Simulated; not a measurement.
# Tb2As2, PBE +U: a self-consistent calculation at fixed positions

Program: an electronic-structure code (development build), plane waves with its own PAW datasets. The cell matches entry 1008992 of the Crystallography Open Database, at 0.964 times its volume per atom.

## Input

Lengths are in Å, energies in eV and positions fractional. Keys for the starting density, mixing and convergence are left out.

```yaml
crystal:
  lattice:
    - [2.87637332, 2.87637332, 5.75274663]
    - [-2.87637332, 2.87637332, 0.0]
    - [2.87637332, 2.87637332, 0.0]
  atoms:
    - { symbol: Tb, position: [0.0, 0.5, 0.5] }
    - { symbol: Tb, position: [0.5, 0.0, 0.5] }
    - { symbol: As, position: [0.0, 0.0, 0.0] }
    - { symbol: As, position: [0.5, 0.5, 0.0] }
kpoints:
  mp_grid: { grid: [3, 5, 5], shift: [0.0, 0.0, 0.5] }
magnetization:
  spin_polarized: true
scf:
  occupations: { method: fermi_dirac }
hamiltonian:
  pseudopotentials: { kind: paw }
  xc: pbe
  hubbard:
    projectors: all-electron-ortho-atomic
    sites: [{ species: Tb, l: f, u_eff: 2.22 }]
basis:
  ecutwfc: 420
```

## Result

- Free energy: -29605.2842 eV per cell, -7401.3210 eV per atom (its zero depends on the PAW datasets)
- Energy extrapolated to zero smearing: -29605.2762 eV per cell
- Valence electrons: 68
- k-points at the start of the run: 24
- Spin: collinear
- Total spin moment of the cell: about 12.0 μB

Electrons near each atom are the smooth valence density's integral over a sphere (radii in Å: Tb 1.40, As 1.40). The spheres may overlap, only waves up to 11 Å⁻¹ are summed, and the values aren't ionic charges. The spin moments are the program's own, from other spheres that don't overlap.

| Atom | Electrons | Spin moment, μB |
|---|---|---|
| Tb 1 | 16.73 | 5.96 |
| Tb 2 | 16.73 | 5.96 |
| As 3 | 14.30 | -0.06 |
| As 4 | 14.30 | -0.06 |

Long-wave Fourier components of the smooth valence density, as its integral over the cell times exp(-iG·r), in electrons:

| h k l | d, Å | Re | Im |
|---|---|---|---|
| 0 0 1 | 3.321 | -3.12 | 0.00 |
| 1 1 0 | 3.321 | -3.12 | 0.00 |
| 1 -1 0 | 3.321 | -3.12 | 0.00 |
| 2 0 1 | 3.321 | -3.12 | 0.00 |
| 1 1 1 | 2.876 | 41.9 | 0.00 |
| 1 -1 1 | 2.876 | 41.9 | 0.00 |
| 2 0 0 | 2.876 | 41.9 | 0.00 |
| 2 0 2 | 2.034 | 30.0 | 0.00 |
| 0 2 0 | 2.034 | 30.0 | 0.00 |
| 1 1 -1 | 2.034 | 30.0 | 0.00 |
| 1 -1 -1 | 2.034 | 30.0 | 0.00 |
| 3 1 1 | 2.034 | 30.0 | 0.00 |
| 3 -1 1 | 2.034 | 30.0 | 0.00 |
| 1 1 2 | 1.734 | -0.18 | 0.00 |

This state isn't known to be the ground state. An open f shell has many self-consistent states, and a run often ends in a higher one.
